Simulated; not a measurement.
# Na3BBr, PBE: a self-consistent calculation at fixed positions

Program: an electronic-structure code (development build), plane waves with its own PAW datasets. The cell is a crystal's, with a point defect. It was generated, and needn't be a real material.

## Input

Lengths are in Å, energies in eV and positions fractional. Keys for the starting density, mixing and convergence are left out.

```yaml
crystal:
  lattice:
    - [4.427737, 0.031954, 0.002225]
    - [0.031954, 4.462652, -0.042342]
    - [0.002225, -0.042342, 4.436979]
  atoms:
    - { symbol: Na, position: [0.466832, 0.996966, 0.491855] }
    - { symbol: Na, position: [0.018009, 0.485458, 0.514034] }
    - { symbol: Na, position: [0.445454, 0.461612, 0.003823] }
    - { symbol: B, position: [0.492662, 0.490877, 0.514209] }
    - { symbol: Br, position: [0.966869, 0.995272, 0.015306] }
kpoints:
  mp_grid: { grid: [4, 4, 4], shift: [0.5, 0.5, 0.5] }
magnetization:
  spin_polarized: false
scf:
  occupations: { method: gaussian, width: 0.2428 }
  lower_state_search: "off"
hamiltonian:
  pseudopotentials: { kind: paw }
  xc: pbe
basis:
  ecutwfc: 420
```

## Result

- Free energy: -7394.8852 eV per cell, -1478.9770 eV per atom (its zero depends on the PAW datasets)
- Energy extrapolated to zero smearing: -7394.8216 eV per cell
- Valence electrons: 37
- k-points at the start of the run: 32
- Spin: not polarised

Electrons near each atom are the smooth valence density's integral over a sphere (radii in Å: Na 1.40, B 1.15, Br 1.40). The spheres may overlap, only waves up to 11 Å⁻¹ are summed, and the values aren't ionic charges.

| Atom | Electrons |
|---|---|
| Na 1 | 8.62 |
| Na 2 | 8.65 |
| Na 3 | 8.63 |
| B 4 | 2.56 |
| Br 5 | 6.11 |

Long-wave Fourier components of the smooth valence density, as its integral over the cell times exp(-iG·r), in electrons:

| h k l | d, Å | Re | Im |
|---|---|---|---|
| 0 1 0 | 4.462 | -4.89 | -2.35 |
| 0 0 1 | 4.436 | -5.12 | -0.15 |
| 1 0 0 | 4.427 | -4.70 | -4.10 |
| 0 1 -1 | 3.176 | -1.94 | 0.28 |
| 1 1 0 | 3.166 | -3.08 | 3.28 |
| 1 0 1 | 3.136 | -1.85 | 1.26 |
| 1 0 -1 | 3.132 | -1.87 | -0.04 |
| 1 -1 0 | 3.120 | -1.92 | 1.32 |
| 0 1 1 | 3.116 | -1.95 | -2.16 |
| 1 1 -1 | 2.592 | 18.4 | 5.52 |
| 1 -1 1 | 2.569 | 19.2 | 0.42 |
| 1 1 1 | 2.562 | 18.3 | 4.54 |
| 1 -1 -1 | 2.535 | 19.2 | 1.35 |
| 0 2 0 | 2.231 | 18.3 | 4.08 |

This state isn't known to be the ground state.
